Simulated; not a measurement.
# B6SiTlSe2Co2, LDA: a self-consistent calculation at fixed positions

Program: an electronic-structure code (development build), plane waves with its own PAW datasets. The cell is a stack of two films. It was generated, and needn't be a real material.

## Input

Lengths are in Å, energies in eV and positions fractional. Keys for the starting density, mixing and convergence are left out.

```yaml
crystal:
  lattice:
    - [3.965109, -0.056871, 0.062549]
    - [-0.056871, 4.043427, -0.007623]
    - [0.17606, -0.021456, 11.433686]
  atoms:
    - { symbol: B, position: [0.27846, 0.181396, 0.050199], spin: 0.0 }
    - { symbol: B, position: [0.576666, 0.955596, 0.063282], spin: 0.0 }
    - { symbol: B, position: [0.849329, 0.283143, 0.061479], spin: 0.0 }
    - { symbol: B, position: [0.554572, 0.495876, 0.041315], spin: 0.0 }
    - { symbol: B, position: [0.579353, 0.199447, 0.332011], spin: 0.0 }
    - { symbol: B, position: [0.539829, 0.266188, 0.181589], spin: 0.0 }
    - { symbol: Si, position: [0.030943, 0.746688, 0.261846], spin: 0.0 }
    - { symbol: Tl, position: [0.963495, 0.683124, 0.889184], spin: 0.0 }
    - { symbol: Se, position: [0.416962, 0.235708, 0.73345], spin: 0.0 }
    - { symbol: Se, position: [0.931921, 0.722421, 0.496695], spin: 0.0 }
    - { symbol: Co, position: [0.452073, 0.765553, 0.619091], spin: 3.0 }
    - { symbol: Co, position: [0.904495, 0.237126, 0.601537], spin: -3.0 }
kpoints:
  mp_grid: { grid: [5, 5, 2], shift: [0.0, 0.0, 0.0] }
magnetization:
  spin_polarized: true
scf:
  occupations: { method: fermi_dirac, width: 0.1282 }
hamiltonian:
  pseudopotentials: { kind: paw }
  xc: lda
basis:
  ecutwfc: 420
```

## Result

- Free energy: -33535.2548 eV per cell, -2794.6046 eV per atom (its zero depends on the PAW datasets)
- Energy extrapolated to zero smearing: -33535.0243 eV per cell
- Valence electrons: 101
- k-points at the start of the run: 26
- Spin: collinear
- Total spin moment of the cell: about -1.5 μB

Electrons near each atom are the smooth valence density's integral over a sphere (radii in Å: B 1.15, Si 1.40, Tl 1.40, Se 1.40, Co 1.39). The spheres may overlap, only waves up to 11 Å⁻¹ are summed, and the values aren't ionic charges. The spin moments are the program's own, from other spheres that don't overlap.

| Atom | Electrons | Spin moment, μB |
|---|---|---|
| B 1 | 3.43 | 0.00 |
| B 2 | 3.34 | 0.00 |
| B 3 | 3.52 | 0.00 |
| B 4 | 3.48 | 0.00 |
| B 5 | 2.30 | 0.01 |
| B 6 | 3.07 | 0.00 |
| Si 7 | 2.65 | -0.01 |
| Tl 8 | 11.28 | 0.00 |
| Se 9 | 15.08 | -0.02 |
| Se 10 | 15.12 | 0.00 |
| Co 11 | 16.68 | -0.67 |
| Co 12 | 16.67 | -0.75 |

Long-wave Fourier components of the smooth valence density, as its integral over the cell times exp(-iG·r), in electrons:

| h k l | d, Å | Re | Im |
|---|---|---|---|
| 0 0 1 | 11.429 | -22.9 | 31.7 |
| 0 0 2 | 5.715 | 9.87 | -27.5 |
| 0 1 0 | 4.042 | -1.40 | 2.84 |
| 1 0 0 | 3.962 | 2.76 | 6.95 |
| 0 1 -1 | 3.815 | -6.50 | -6.72 |
| 0 0 3 | 3.810 | 4.91 | 14.7 |
| 0 1 1 | 3.807 | 1.06 | -6.91 |
| 1 0 1 | 3.780 | -1.37 | -11.0 |
| 1 0 -1 | 3.708 | -10.1 | 0.16 |
| 0 1 -2 | 3.305 | 7.74 | 24.9 |
| 1 0 2 | 3.305 | 22.9 | 26.2 |
| 0 1 2 | 3.295 | -14.2 | 13.7 |
| 1 0 -2 | 3.210 | 21.3 | -0.54 |
| 1 -1 0 | 2.871 | -6.22 | -6.92 |

This state isn't known to be the ground state.
